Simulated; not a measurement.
# Fe2Mn2As2, PBE: a self-consistent calculation at fixed positions

Program: an electronic-structure code (development build), plane waves with its own PAW datasets. The cell is a crystal's, with a point defect. It was generated, and needn't be a real material.

## Input

Lengths are in Å, energies in eV and positions fractional. Keys for the starting density, mixing and convergence are left out.

```yaml
crystal:
  lattice:
    - [3.664187, 0.015098, -0.04214]
    - [0.015098, 3.683455, -0.051023]
    - [-0.067493, -0.081719, 5.893807]
  atoms:
    - { symbol: Fe, position: [0.99936, 0.981526, 0.977317] }
    - { symbol: Mn, position: [0.452129, 0.429118, 0.031509] }
    - { symbol: As, position: [0.037477, 0.487022, 0.747627] }
    - { symbol: As, position: [0.489224, 0.994039, 0.243244] }
    - { symbol: Fe, position: [0.983255, 0.47653, 0.33476] }
    - { symbol: Mn, position: [0.516531, 0.935331, 0.663803] }
kpoints:
  mp_grid: { grid: [5, 5, 3], shift: [0.0, 0.0, 0.5] }
magnetization:
  spin_polarized: false
scf:
  occupations: { method: fermi_dirac, width: 0.1425 }
  lower_state_search: "off"
hamiltonian:
  pseudopotentials: { kind: paw }
  xc: pbe
basis:
  ecutwfc: 420
```

## Result

- Free energy: -26469.4734 eV per cell, -4411.5789 eV per atom (its zero depends on the PAW datasets)
- Energy extrapolated to zero smearing: -26469.1433 eV per cell
- Valence electrons: 92
- k-points at the start of the run: 38
- Spin: not polarised

Electrons near each atom are the smooth valence density's integral over a sphere (radii in Å: Fe 1.40, Mn 1.40, As 1.40). The spheres may overlap, only waves up to 11 Å⁻¹ are summed, and the values aren't ionic charges.

| Atom | Electrons |
|---|---|
| Fe 1 | 16.42 |
| Mn 2 | 15.49 |
| As 3 | 14.69 |
| As 4 | 14.83 |
| Fe 5 | 15.67 |
| Mn 6 | 14.51 |

Long-wave Fourier components of the smooth valence density, as its integral over the cell times exp(-iG·r), in electrons:

| h k l | d, Å | Re | Im |
|---|---|---|---|
| 0 0 1 | 5.891 | 13.7 | -1.55 |
| 0 1 0 | 3.682 | 0.26 | -1.34 |
| 1 0 0 | 3.663 | 2.31 | -4.29 |
| 0 1 -1 | 3.162 | 8.59 | -5.95 |
| 1 0 -1 | 3.143 | -0.63 | -9.19 |
| 0 1 1 | 3.084 | -1.50 | -3.03 |
| 1 0 1 | 3.080 | 1.73 | 0.56 |
| 0 0 2 | 2.946 | -9.68 | -1.10 |
| 1 1 0 | 2.607 | -19.8 | 2.75 |
| 1 -1 0 | 2.587 | -16.5 | 5.05 |
| 1 1 -1 | 2.416 | 26.1 | 8.59 |
| 1 -1 1 | 2.372 | 20.4 | -2.88 |
| 1 -1 -1 | 2.366 | 33.0 | -6.71 |
| 1 1 1 | 2.353 | 23.6 | 10.6 |

This state isn't known to be the ground state.
